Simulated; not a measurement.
# Cl10Pa2, PBE: a self-consistent calculation at fixed positions

Program: an electronic-structure code (development build), plane waves with its own PAW datasets. The cell is a crystal's, with a point defect. It was generated, and needn't be a real material.

## Input

Lengths are in Å, energies in eV and positions fractional. Keys for the starting density, mixing and convergence are left out.

```yaml
crystal:
  lattice:
    - [3.944157, 5.660467, 0.11286]
    - [3.98668, -5.690327, -0.223178]
    - [2.320703, -0.246944, -8.336878]
  atoms:
    - { symbol: Cl, position: [0.304038, 0.707828, 0.755539] }
    - { symbol: Cl, position: [0.707749, 0.288432, 0.263122] }
    - { symbol: Cl, position: [0.397526, 0.256646, 0.657751] }
    - { symbol: Cl, position: [0.750044, 0.628733, 0.842341] }
    - { symbol: Pa, position: [0.6053, 0.735919, 0.338505] }
    - { symbol: Cl, position: [0.235971, 0.362751, 0.169993] }
    - { symbol: Cl, position: [0.129403, 0.860932, 0.456424] }
    - { symbol: Cl, position: [0.132588, 0.892016, 0.065132] }
    - { symbol: Cl, position: [0.869549, 0.134562, 0.555415] }
    - { symbol: Cl, position: [0.869271, 0.139013, 0.928193] }
    - { symbol: Pa, position: [0.075777, 0.926277, 0.749414] }
    - { symbol: Cl, position: [0.932862, 0.070881, 0.24987] }
kpoints:
  mp_grid: { grid: [3, 3, 2], shift: [0.0, 0.5, 0.0] }
magnetization:
  spin_polarized: false
scf:
  occupations: { method: fermi_dirac }
  lower_state_search: "off"
hamiltonian:
  pseudopotentials: { kind: paw }
  xc: pbe
basis:
  ecutwfc: 420
```

## Result

- Free energy: -38100.9824 eV per cell, -3175.0819 eV per atom (its zero depends on the PAW datasets)
- Energy extrapolated to zero smearing: -38100.7770 eV per cell
- Valence electrons: 96
- k-points at the start of the run: 10
- Spin: not polarised

Electrons near each atom are the smooth valence density's integral over a sphere (radii in Å: Cl 1.28, Pa 1.40). The spheres may overlap, only waves up to 11 Å⁻¹ are summed, and the values aren't ionic charges.

| Atom | Electrons |
|---|---|
| Cl 1 | 6.22 |
| Cl 2 | 6.09 |
| Cl 3 | 6.24 |
| Cl 4 | 6.28 |
| Pa 5 | 9.51 |
| Cl 6 | 6.13 |
| Cl 7 | 6.20 |
| Cl 8 | 6.17 |
| Cl 9 | 6.14 |
| Cl 10 | 6.11 |
| Pa 11 | 9.73 |
| Cl 12 | 6.29 |

Long-wave Fourier components of the smooth valence density, as its integral over the cell times exp(-iG·r), in electrons:

| h k l | d, Å | Re | Im |
|---|---|---|---|
| 0 0 1 | 8.293 | -3.30 | 1.31 |
| 1 0 0 | 6.345 | 15.3 | 0.36 |
| 0 1 0 | 6.293 | 18.5 | 4.11 |
| 0 1 1 | 5.809 | -10.0 | 2.10 |
| 1 -1 0 | 5.668 | 15.6 | -0.42 |
| 1 0 1 | 5.617 | 15.2 | 3.39 |
| 1 -1 -1 | 4.812 | -11.9 | 0.02 |
| 1 0 -1 | 4.609 | -2.65 | -4.84 |
| 1 -1 1 | 4.558 | 11.7 | -1.32 |
| 0 1 -1 | 4.474 | 3.15 | -3.94 |
| 0 0 2 | 4.147 | -17.1 | 3.05 |
| 0 1 2 | 3.981 | -10.4 | -3.29 |
| 1 1 1 | 3.900 | -3.18 | 3.43 |
| 1 0 2 | 3.845 | -10.5 | -1.82 |

This state isn't known to be the ground state.
